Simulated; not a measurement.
# Yb8Au4, PBE: a self-consistent calculation at fixed positions

Program: an electronic-structure code (development build), plane waves with its own PAW datasets. The cell is a slab in vacuum. It was generated, and needn't be a real material.

## Input

Lengths are in Å, energies in eV and positions fractional. Keys for the starting density, mixing and convergence are left out.

```yaml
crystal:
  lattice:
    - [10.798265, 0.0, 0.0]
    - [-0.035358, 8.033104, 0.0]
    - [0.0, 0.0, 14.642772]
  atoms:
    - { symbol: Yb, position: [0.232115, 0.843361, 0.251752] }
    - { symbol: Yb, position: [0.733409, 0.682785, 0.242017] }
    - { symbol: Yb, position: [0.511442, 0.336829, 0.15] }
    - { symbol: Yb, position: [0.013964, 0.175342, 0.152582] }
    - { symbol: Yb, position: [0.717118, 0.006616, 0.064438] }
    - { symbol: Yb, position: [0.219609, 0.522148, 0.075351] }
    - { symbol: Yb, position: [0.813372, 0.486503, 0.052426] }
    - { symbol: Yb, position: [0.363829, 0.007742, 0.035968] }
    - { symbol: Au, position: [0.264684, 0.246548, 0.247553] }
    - { symbol: Au, position: [0.77131, 0.216138, 0.237392] }
    - { symbol: Au, position: [0.509546, 0.755441, 0.170366] }
    - { symbol: Au, position: [0.005435, 0.770799, 0.161589] }
kpoints:
  mp_grid: { grid: [2, 3, 1], shift: [0.5, 0.0, 0.0] }
magnetization:
  spin_polarized: false
scf:
  occupations: { method: fermi_dirac }
  lower_state_search: "off"
hamiltonian:
  pseudopotentials: { kind: paw }
  xc: pbe
basis:
  ecutwfc: 420
```

## Result

- Free energy: -162955.5372 eV per cell, -13579.6281 eV per atom (its zero depends on the PAW datasets)
- Energy extrapolated to zero smearing: -162955.1953 eV per cell
- Valence electrons: 268
- k-points at the start of the run: 3
- Spin: not polarised

Electrons near each atom are the smooth valence density's integral over a sphere (radii in Å: Yb 1.40, Au 1.40). The spheres may overlap, only waves up to 11 Å⁻¹ are summed, and the values aren't ionic charges.

| Atom | Electrons |
|---|---|
| Yb 1 | 21.97 |
| Yb 2 | 22.02 |
| Yb 3 | 21.95 |
| Yb 4 | 21.96 |
| Yb 5 | 21.94 |
| Yb 6 | 21.92 |
| Yb 7 | 21.95 |
| Yb 8 | 21.94 |
| Au 9 | 17.73 |
| Au 10 | 17.74 |
| Au 11 | 17.78 |
| Au 12 | 17.76 |

Long-wave Fourier components of the smooth valence density, as the integral over the cell of the density times exp(-iG·r), in electrons:

| h k l | d, Å | Re | Im |
|---|---|---|---|
| 0 0 1 | 14.643 | 136 | -187 |
| 1 0 0 | 10.798 | -5.60 | 3.84 |
| 1 0 1 | 8.691 | -4.53 | 5.94 |
| 1 0 -1 | 8.691 | -7.52 | 6.46 |
| 0 1 0 | 8.033 | 9.02 | -0.85 |
| 0 0 2 | 7.321 | -45.0 | -135 |
| 0 1 1 | 7.043 | 4.47 | -11.6 |
| 0 1 -1 | 7.043 | -1.11 | -1.32 |
| 1 -1 0 | 6.459 | -7.39 | -12.2 |
| 1 1 0 | 6.432 | -3.92 | -13.9 |
| 1 0 2 | 6.060 | 1.28 | 3.72 |
| 1 0 -2 | 6.060 | -14.5 | 3.24 |
| 1 -1 1 | 5.910 | -28.6 | -10.8 |
| 1 -1 -1 | 5.910 | -10.5 | 13.5 |

This state isn't known to be the ground state.
